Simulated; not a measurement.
# KBrO3, r2SCAN: a self-consistent calculation at fixed positions

Program: an electronic-structure code (development build), plane waves with its own PAW datasets. The cell is a known structure type with other elements put in, at an estimated volume, with no exact symmetry. It was generated, and needn't be a real material.

## Input

Lengths are in Å, energies in eV and positions fractional. Keys for the starting density, mixing and convergence are left out.

```yaml
crystal:
  lattice:
    - [4.43264253, 0.06978769, -0.05471085]
    - [0.37882504, 4.37593811, -0.11552154]
    - [0.25928559, 0.17842805, 4.34632156]
  atoms:
    - { symbol: K, position: [0.966139, 0.001042, 0.968202] }
    - { symbol: Br, position: [0.50721, 0.507728, 0.513831] }
    - { symbol: O, position: [0.575385, 0.589858, 0.134511] }
    - { symbol: O, position: [0.128442, 0.604516, 0.604175] }
    - { symbol: O, position: [0.564523, 0.138988, 0.578274] }
kpoints:
  mp_grid: { grid: [4, 4, 4], shift: [0.0, 0.5, 0.5] }
magnetization:
  spin_polarized: false
scf:
  occupations: { method: fermi_dirac }
  lower_state_search: "off"
hamiltonian:
  pseudopotentials: { kind: paw }
  xc: r2scan
basis:
  ecutwfc: 500
```

## Result

- Free energy: -6036.1745 eV per cell, -1207.2349 eV per atom (its zero depends on the PAW datasets)
- Energy extrapolated to zero smearing: -6036.1745 eV per cell
- Valence electrons: 34
- k-points at the start of the run: 32
- Spin: not polarised

Electrons near each atom are the smooth valence density's integral over a sphere (radii in Å: K 1.40, Br 1.40, O 0.95). The spheres may overlap, only waves up to 11 Å⁻¹ are summed, and the values aren't ionic charges.

| Atom | Electrons |
|---|---|
| K 1 | 7.88 |
| Br 2 | 7.98 |
| O 3 | 5.70 |
| O 4 | 5.70 |
| O 5 | 5.78 |

Long-wave Fourier components of the smooth valence density, as the integral over the cell of the density times exp(-iG·r), in electrons:

| h k l | d, Å | Re | Im |
|---|---|---|---|
| 1 0 0 | 4.406 | -3.61 | 2.29 |
| 0 1 0 | 4.370 | -2.84 | 2.24 |
| 0 0 1 | 4.352 | -3.01 | 3.46 |
| 1 1 0 | 3.273 | 8.72 | 5.93 |
| 1 0 1 | 3.170 | 8.80 | 7.16 |
| 0 1 1 | 3.107 | 7.25 | 5.11 |
| 0 1 -1 | 3.061 | 3.49 | -0.53 |
| 1 0 -1 | 3.027 | 3.36 | -0.40 |
| 1 -1 0 | 2.956 | 3.27 | 0.14 |
| 1 1 1 | 2.675 | -1.87 | -9.13 |
| 1 1 -1 | 2.561 | 12.0 | -6.37 |
| 1 -1 1 | 2.470 | 11.4 | -3.60 |
| 1 -1 -1 | 2.422 | 10.2 | 7.85 |
| 2 0 0 | 2.203 | 8.39 | -7.45 |

This state isn't known to be the ground state.
